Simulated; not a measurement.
# Hf2Ge12Fe12, PBE: a self-consistent calculation at fixed positions

Program: an electronic-structure code (development build), plane waves with its own PAW datasets. The cell is a slab in vacuum. It was generated, and needn't be a real material.

## Input

Lengths are in Å, energies in eV and positions fractional. Keys for the starting density, mixing and convergence are left out.

```yaml
crystal:
  lattice:
    - [4.997071, 0.0, 0.0]
    - [0.035144, -8.010044, 0.0]
    - [0.0, 0.0, 24.14025295]
  atoms:
    - { symbol: Hf, position: [0.985046, 0.00768, 0.35732227] }
    - { symbol: Hf, position: [0.443646, 0.026317, 0.53054326] }
    - { symbol: Ge, position: [0.879475, 0.489802, 0.46799101] }
    - { symbol: Ge, position: [0.383921, 0.484103, 0.64613961] }
    - { symbol: Ge, position: [0.432795, 0.506651, 0.41773331] }
    - { symbol: Ge, position: [0.898673, 0.480379, 0.59584008] }
    - { symbol: Ge, position: [0.90764, 0.045224, 0.47662167] }
    - { symbol: Ge, position: [0.384629, 0.975761, 0.64789101] }
    - { symbol: Ge, position: [0.405141, 0.992458, 0.40220649] }
    - { symbol: Ge, position: [0.921772, 0.005797, 0.59216996] }
    - { symbol: Ge, position: [0.896573, 0.343325, 0.35210899] }
    - { symbol: Ge, position: [0.410533, 0.357813, 0.53562216] }
    - { symbol: Ge, position: [0.967958, 0.657653, 0.35646258] }
    - { symbol: Ge, position: [0.395955, 0.631469, 0.53193335] }
    - { symbol: Fe, position: [0.402728, 0.266642, 0.35625167] }
    - { symbol: Fe, position: [0.880923, 0.244481, 0.53785769] }
    - { symbol: Fe, position: [0.160549, 0.23392, 0.44488634] }
    - { symbol: Fe, position: [0.618781, 0.228157, 0.62493496] }
    - { symbol: Fe, position: [0.654433, 0.228869, 0.44859205] }
    - { symbol: Fe, position: [0.199155, 0.264299, 0.62240396] }
    - { symbol: Fe, position: [0.655121, 0.727639, 0.44251642] }
    - { symbol: Fe, position: [0.110016, 0.733232, 0.63574687] }
    - { symbol: Fe, position: [0.148968, 0.745083, 0.44043129] }
    - { symbol: Fe, position: [0.643738, 0.722238, 0.6266748] }
    - { symbol: Fe, position: [0.425392, 0.755153, 0.36071918] }
    - { symbol: Fe, position: [0.87221, 0.734532, 0.53704873] }
kpoints:
  mp_grid: { grid: [4, 3, 1], shift: [0.5, 0.0, 0.0] }
magnetization:
  spin_polarized: false
scf:
  occupations: { method: fermi_dirac }
  lower_state_search: "off"
hamiltonian:
  pseudopotentials: { kind: paw }
  xc: pbe
efield:
  axis: 3
  dipole_correction: true
  amplitude: 0.246
basis:
  ecutwfc: 420
```

## Result

- Free energy: -136737.9948 eV per cell, -5259.1536 eV per atom (its zero depends on the PAW datasets)
- Energy extrapolated to zero smearing: -136737.3505 eV per cell
- Valence electrons: 412
- k-points at the start of the run: 6
- Spin: not polarised

Electrons near each atom are the smooth valence density's integral over a sphere (radii in Å: Hf 1.40, Ge 1.40, Fe 1.40). The spheres may overlap, only waves up to 11 Å⁻¹ are summed, and the values aren't ionic charges.

| Atom | Electrons |
|---|---|
| Hf 1 | 23.99 |
| Hf 2 | 23.99 |
| Ge 3 | 13.35 |
| Ge 4 | 13.45 |
| Ge 5 | 13.45 |
| Ge 6 | 13.37 |
| Ge 7 | 13.98 |
| Ge 8 | 13.09 |
| Ge 9 | 13.69 |
| Ge 10 | 13.25 |
| Ge 11 | 12.98 |
| Ge 12 | 13.44 |
| Ge 13 | 13.13 |
| Ge 14 | 13.25 |
| Fe 15 | 15.70 |
| Fe 16 | 16.45 |
| Fe 17 | 16.33 |
| Fe 18 | 16.17 |
| Fe 19 | 16.53 |
| Fe 20 | 16.46 |
| Fe 21 | 16.32 |
| Fe 22 | 15.79 |
| Fe 23 | 16.12 |
| Fe 24 | 15.89 |
| Fe 25 | 16.05 |
| Fe 26 | 15.88 |

Long-wave Fourier components of the smooth valence density, as its integral over the cell times exp(-iG·r), in electrons:

| h k l | d, Å | Re | Im |
|---|---|---|---|
| 0 0 1 | 24.140 | -331 | -7.05 |
| 0 0 2 | 12.070 | 143 | 7.16 |
| 0 0 3 | 8.047 | 33.3 | -1.67 |
| 0 1 0 | 8.010 | 11.5 | -10.6 |
| 0 1 1 | 7.603 | -8.46 | 1.72 |
| 0 1 -1 | 7.603 | -9.54 | 19.8 |
| 0 1 2 | 6.674 | -0.81 | -0.30 |
| 0 1 -2 | 6.674 | 7.79 | -21.7 |
| 0 0 4 | 6.035 | -103 | -1.08 |
| 0 1 3 | 5.677 | 10.7 | 7.67 |
| 0 1 -3 | 5.677 | -9.31 | 13.4 |
| 1 0 0 | 4.997 | -4.66 | -5.99 |
| 1 0 1 | 4.893 | 5.40 | -17.5 |
| 1 0 -1 | 4.893 | 4.13 | 14.9 |

This state isn't known to be the ground state.
